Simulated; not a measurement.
# DyAu, PBE: a self-consistent calculation at fixed positions

Program: an electronic-structure code (development build), plane waves with its own PAW datasets. The cell is strained, with displaced atoms. It was generated, and needn't be a real material.

## Input

Lengths are in Å, energies in eV and positions fractional. Keys for the starting density, mixing and convergence are left out.

```yaml
crystal:
  lattice:
    - [3.597594, 0.070564, -0.031064]
    - [0.070564, 3.547146, -0.103734]
    - [-0.031064, -0.103734, 3.41378]
  atoms:
    - { symbol: Dy, position: [0.483859, 0.546983, 0.53442] }
    - { symbol: Au, position: [0.057808, 0.950776, 0.067549] }
kpoints:
  mp_grid: { grid: [5, 5, 5], shift: [0.5, 0.5, 0.0] }
magnetization:
  spin_polarized: false
scf:
  occupations: { method: fermi_dirac }
  lower_state_search: "off"
hamiltonian:
  pseudopotentials: { kind: paw }
  xc: pbe
basis:
  ecutwfc: 420
```

## Result

- Free energy: -23752.3071 eV per cell, -11876.1535 eV per atom (its zero depends on the PAW datasets)
- Energy extrapolated to zero smearing: -23751.9329 eV per cell
- Valence electrons: 39
- k-points at the start of the run: 63
- Spin: not polarised

Electrons near each atom are the smooth valence density's integral over a sphere (radii in Å: Dy 1.40, Au 1.40). The spheres may overlap, only waves up to 11 Å⁻¹ are summed, and the values aren't ionic charges.

| Atom | Electrons |
|---|---|
| Dy 1 | 18.08 |
| Au 2 | 18.01 |

Long-wave Fourier components of the smooth valence density, as its integral over the cell times exp(-iG·r), in electrons:

| h k l | d, Å | Re | Im |
|---|---|---|---|
| 1 0 0 | 3.595 | -1.56 | -6.27 |
| 0 1 0 | 3.540 | -0.79 | 8.21 |
| 0 0 1 | 3.409 | -1.63 | -2.40 |
| 1 1 0 | 2.573 | 21.0 | -2.71 |
| 0 1 -1 | 2.531 | 18.3 | 5.70 |
| 1 0 -1 | 2.494 | 20.0 | 4.00 |
| 1 -1 0 | 2.475 | 17.5 | -1.77 |
| 1 0 1 | 2.454 | 17.4 | -7.94 |
| 0 1 1 | 2.386 | 18.2 | -6.18 |
| 1 1 -1 | 2.110 | -2.23 | 2.54 |
| 1 -1 1 | 2.032 | -5.53 | -7.95 |
| 1 1 1 | 2.002 | -1.83 | 0.28 |
| 1 -1 -1 | 1.975 | -0.44 | -6.62 |
| 2 0 0 | 1.798 | 11.6 | -2.34 |

This state isn't known to be the ground state.
